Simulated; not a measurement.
# AsPd3NSn2Ni4Cu2, r2SCAN: a self-consistent calculation at fixed positions

Program: an electronic-structure code (development build), plane waves with its own PAW datasets. The cell is a stack of two films. It was generated, and needn't be a real material.

## Input

Lengths are in Å, energies in eV and positions fractional. Keys for the starting density, mixing and convergence are left out.

```yaml
crystal:
  lattice:
    - [4.013996, -0.012675, 0.0037]
    - [-0.012675, 4.061272, 0.017635]
    - [0.009595, 0.045726, 10.883525]
  atoms:
    - { symbol: As, position: [0.663816, 0.11434, 0.088323] }
    - { symbol: Pd, position: [0.160275, 0.605249, 0.09297] }
    - { symbol: Pd, position: [0.65305, 0.62141, 0.273291] }
    - { symbol: Pd, position: [0.180108, 0.120305, 0.272411] }
    - { symbol: "N", position: [0.164793, 0.612516, 0.267579] }
    - { symbol: Sn, position: [0.142607, 0.456976, 0.447673] }
    - { symbol: Sn, position: [0.629173, 0.961554, 0.740101] }
    - { symbol: Ni, position: [0.131513, 0.945897, 0.591345] }
    - { symbol: Ni, position: [0.62822, 0.462864, 0.882718] }
    - { symbol: Ni, position: [0.633196, 0.452001, 0.59357] }
    - { symbol: Ni, position: [0.13458, 0.965116, 0.889668] }
    - { symbol: Cu, position: [0.653975, 0.961443, 0.448043] }
    - { symbol: Cu, position: [0.124638, 0.453309, 0.741073] }
kpoints:
  mp_grid: { grid: [5, 5, 2], shift: [0.5, 0.0, 0.0] }
magnetization:
  spin_polarized: false
scf:
  occupations: { method: cold, width: 0.2565 }
  lower_state_search: "off"
hamiltonian:
  pseudopotentials: { kind: paw }
  xc: r2scan
basis:
  ecutwfc: 500
```

## Result

- Free energy: -74923.8729 eV per cell, -5763.3748 eV per atom (its zero depends on the PAW datasets)
- Energy extrapolated to zero smearing: -74923.8771 eV per cell
- Valence electrons: 212
- k-points at the start of the run: 26
- Spin: not polarised

Electrons near each atom are the smooth valence density's integral over a sphere (radii in Å: As 1.40, Pd 1.40, N 1.02, Sn 1.40, Ni 1.38, Cu 1.40). The spheres may overlap, only waves up to 11 Å⁻¹ are summed, and the values aren't ionic charges.

| Atom | Electrons |
|---|---|
| As 1 | 13.89 |
| Pd 2 | 17.53 |
| Pd 3 | 17.85 |
| Pd 4 | 17.85 |
| N 5 | 5.30 |
| Sn 6 | 12.74 |
| Sn 7 | 12.57 |
| Ni 8 | 17.85 |
| Ni 9 | 17.53 |
| Ni 10 | 17.85 |
| Ni 11 | 17.50 |
| Cu 12 | 18.81 |
| Cu 13 | 18.76 |

Long-wave Fourier components of the smooth valence density, as its integral over the cell times exp(-iG·r), in electrons:

| h k l | d, Å | Re | Im |
|---|---|---|---|
| 0 0 1 | 10.883 | -13.6 | 7.59 |
| 0 0 2 | 5.442 | -10.4 | 0.37 |
| 0 1 0 | 4.061 | -4.97 | 2.77 |
| 1 0 0 | 4.014 | 2.69 | -5.26 |
| 0 1 1 | 3.816 | -0.51 | -5.71 |
| 0 1 -1 | 3.794 | -12.2 | 2.98 |
| 1 0 1 | 3.768 | 3.75 | -2.46 |
| 1 0 -1 | 3.764 | 3.40 | -10.6 |
| 0 0 3 | 3.628 | -11.7 | 11.7 |
| 0 1 2 | 3.268 | 14.5 | 7.32 |
| 0 1 -2 | 3.241 | 14.8 | -4.22 |
| 1 0 2 | 3.233 | -10.0 | 7.26 |
| 1 0 -2 | 3.227 | -1.96 | 15.8 |
| 1 -1 0 | 2.864 | 3.97 | -6.16 |

This state isn't known to be the ground state.
